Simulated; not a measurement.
# S8Na4As4, a composed functional: a self-consistent calculation at fixed positions

Program: an electronic-structure code (development build), plane waves with its own PAW datasets. The cell is a known structure type with other elements put in, at an estimated volume, with no exact symmetry. It was generated, and needn't be a real material. It carries a charge of -2 e.

## Input

Lengths are in Å, energies in eV and positions fractional. Keys for the starting density, mixing and convergence are left out.

```yaml
crystal:
  lattice:
    - [4.32624634, -0.1678277, 4.3109991]
    - [-0.02877534, 11.13065242, -0.42896902]
    - [-3.68295044, -0.14776309, 4.10715464]
  atoms:
    - { symbol: S, position: [0.591153, 0.131692, 0.240833] }
    - { symbol: S, position: [0.404491, 0.621016, 0.269014] }
    - { symbol: S, position: [0.408955, 0.876018, 0.772364] }
    - { symbol: S, position: [0.601456, 0.382762, 0.728611] }
    - { symbol: Na, position: [0.514061, 0.120917, 0.732121] }
    - { symbol: Na, position: [0.493086, 0.622509, 0.776545] }
    - { symbol: Na, position: [0.48841, 0.870857, 0.277678] }
    - { symbol: Na, position: [0.504756, 0.37781, 0.225651] }
    - { symbol: S, position: [0.027475, 0.157394, 0.618383] }
    - { symbol: S, position: [0.985862, 0.662104, 0.867537] }
    - { symbol: S, position: [0.976078, 0.84089, 0.349483] }
    - { symbol: S, position: [0.019064, 0.340814, 0.14082] }
    - { symbol: As, position: [0.960114, 0.144991, 0.219946] }
    - { symbol: As, position: [0.046432, 0.637655, 0.281867] }
    - { symbol: As, position: [0.03943, 0.859106, 0.784427] }
    - { symbol: As, position: [0.972071, 0.362797, 0.727235] }
kpoints:
  mp_grid: { grid: [3, 2, 3], shift: [0.5, 0.5, 0.5] }
magnetization:
  spin_polarized: false
scf:
  occupations: { method: fermi_dirac, width: 0.0164 }
  lower_state_search: "off"
hamiltonian:
  pseudopotentials: { kind: paw }
  xc: { exchange: rpbe, correlation: lyp }
total_charge: -2
basis:
  ecutwfc: 420
```

## Result

- Free energy: -32657.6338 eV per cell, -2041.1021 eV per atom (its zero depends on the PAW datasets)
- Energy extrapolated to zero smearing: -32657.6306 eV per cell
- Valence electrons: 146
- k-points at the start of the run: 9
- Spin: not polarised

Electrons near each atom are the smooth valence density's integral over a sphere (radii in Å: S 1.32, Na 1.40, As 1.40). The spheres may overlap, only waves up to 11 Å⁻¹ are summed, and the values aren't ionic charges.

| Atom | Electrons |
|---|---|
| S 1 | 5.45 |
| S 2 | 5.49 |
| S 3 | 5.45 |
| S 4 | 5.42 |
| Na 5 | 8.30 |
| Na 6 | 8.30 |
| Na 7 | 8.30 |
| Na 8 | 8.30 |
| S 9 | 5.45 |
| S 10 | 5.44 |
| S 11 | 5.39 |
| S 12 | 5.47 |
| As 13 | 14.27 |
| As 14 | 14.19 |
| As 15 | 14.13 |
| As 16 | 14.10 |

Long-wave Fourier components of the smooth valence density, as the integral over the cell of the density times exp(-iG·r), in electrons:

| h k l | d, Å | Re | Im |
|---|---|---|---|
| 0 1 0 | 11.107 | -1.28 | 0.15 |
| 1 0 0 | 6.092 | 22.3 | -1.55 |
| 0 2 0 | 5.553 | -16.8 | 0.25 |
| 0 0 1 | 5.504 | 0.71 | -0.74 |
| 1 -1 0 | 5.467 | -16.6 | 1.45 |
| 1 1 0 | 5.224 | 15.7 | 0.28 |
| 0 1 -1 | 5.034 | -1.50 | 0.10 |
| 0 1 1 | 4.835 | -2.89 | 0.70 |
| 1 -2 0 | 4.219 | -16.1 | -0.51 |
| 1 0 1 | 4.190 | 0.30 | -0.04 |
| 1 -1 1 | 4.022 | 14.9 | -0.53 |
| 0 2 -1 | 4.012 | 20.3 | -0.98 |
| 1 2 0 | 3.999 | -15.1 | 0.63 |
| 1 0 -1 | 3.985 | 0.85 | 0.38 |

This state isn't known to be the ground state.
